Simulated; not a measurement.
# PdK2I6, a composed functional: a self-consistent calculation at fixed positions

Program: an electronic-structure code (development build), plane waves with its own PAW datasets. The cell is a known structure type with other elements put in, then strained and with its atoms displaced. It was generated, and needn't be a real material.

## Input

Lengths are in Å, energies in eV and positions fractional. Keys for the starting density, mixing and convergence are left out.

```yaml
crystal:
  lattice:
    - [-4.635971, 4.529908, 4.699505]
    - [4.4827, -4.544772, 4.564888]
    - [4.599887, 4.508688, -4.713962]
  atoms:
    - { symbol: Pd, position: [0.99174, 0.987804, 0.99682] }
    - { symbol: K, position: [0.782217, 0.258591, 0.512877] }
    - { symbol: K, position: [0.227529, 0.742597, 0.529672] }
    - { symbol: I, position: [0.7644, 0.766727, 0.571363] }
    - { symbol: I, position: [0.79463, 0.200372, 0.012968] }
    - { symbol: I, position: [0.185309, 0.179976, 0.403225] }
    - { symbol: I, position: [0.197336, 0.759754, 0.004368] }
    - { symbol: I, position: [0.630509, 0.669039, 0.012675] }
    - { symbol: I, position: [0.365016, 0.339462, 0.005838] }
kpoints:
  mp_grid: { grid: [3, 3, 3], shift: [0.5, 0.5, 0.5] }
magnetization:
  spin_polarized: false
scf:
  occupations: { method: fermi_dirac }
  lower_state_search: "off"
hamiltonian:
  pseudopotentials: { kind: paw }
  xc: { exchange: rpbe, correlation: lda }
basis:
  ecutwfc: 420
```

## Result

- Free energy: -55661.7495 eV per cell, -6184.6388 eV per atom (its zero depends on the PAW datasets)
- Energy extrapolated to zero smearing: -55661.7467 eV per cell
- Valence electrons: 138
- k-points at the start of the run: 14
- Spin: not polarised

Electrons near each atom are the smooth valence density's integral over a sphere (radii in Å: Pd 1.40, K 1.40, I 1.40). The spheres may overlap, only waves up to 11 Å⁻¹ are summed, and the values aren't ionic charges.

| Atom | Electrons |
|---|---|
| Pd 1 | 17.22 |
| K 2 | 7.78 |
| K 3 | 7.78 |
| I 4 | 15.13 |
| I 5 | 15.14 |
| I 6 | 15.15 |
| I 7 | 15.12 |
| I 8 | 15.07 |
| I 9 | 15.07 |

Long-wave Fourier components of the smooth valence density, as its integral over the cell times exp(-iG·r), in electrons:

| h k l | d, Å | Re | Im |
|---|---|---|---|
| 1 0 -1 | 6.593 | 8.90 | -0.03 |
| 0 1 -1 | 6.479 | 15.8 | 2.44 |
| 1 0 0 | 6.457 | 15.0 | 1.87 |
| 1 -1 0 | 6.431 | 34.2 | 3.54 |
| 0 0 1 | 6.380 | 35.1 | -3.08 |
| 0 1 0 | 6.379 | 13.6 | 3.72 |
| 1 1 -1 | 4.630 | 46.7 | 11.9 |
| 1 -1 -1 | 4.539 | 6.61 | 6.34 |
| 1 -1 1 | 4.519 | 7.32 | -0.71 |
| 2 0 -1 | 3.796 | 26.0 | 5.27 |
| 1 1 -2 | 3.794 | 21.1 | 5.89 |
| 2 -1 -1 | 3.765 | -11.5 | -0.95 |
| 1 0 -2 | 3.748 | -11.4 | -0.43 |
| 2 -1 0 | 3.733 | -21.0 | 1.59 |

This state isn't known to be the ground state.
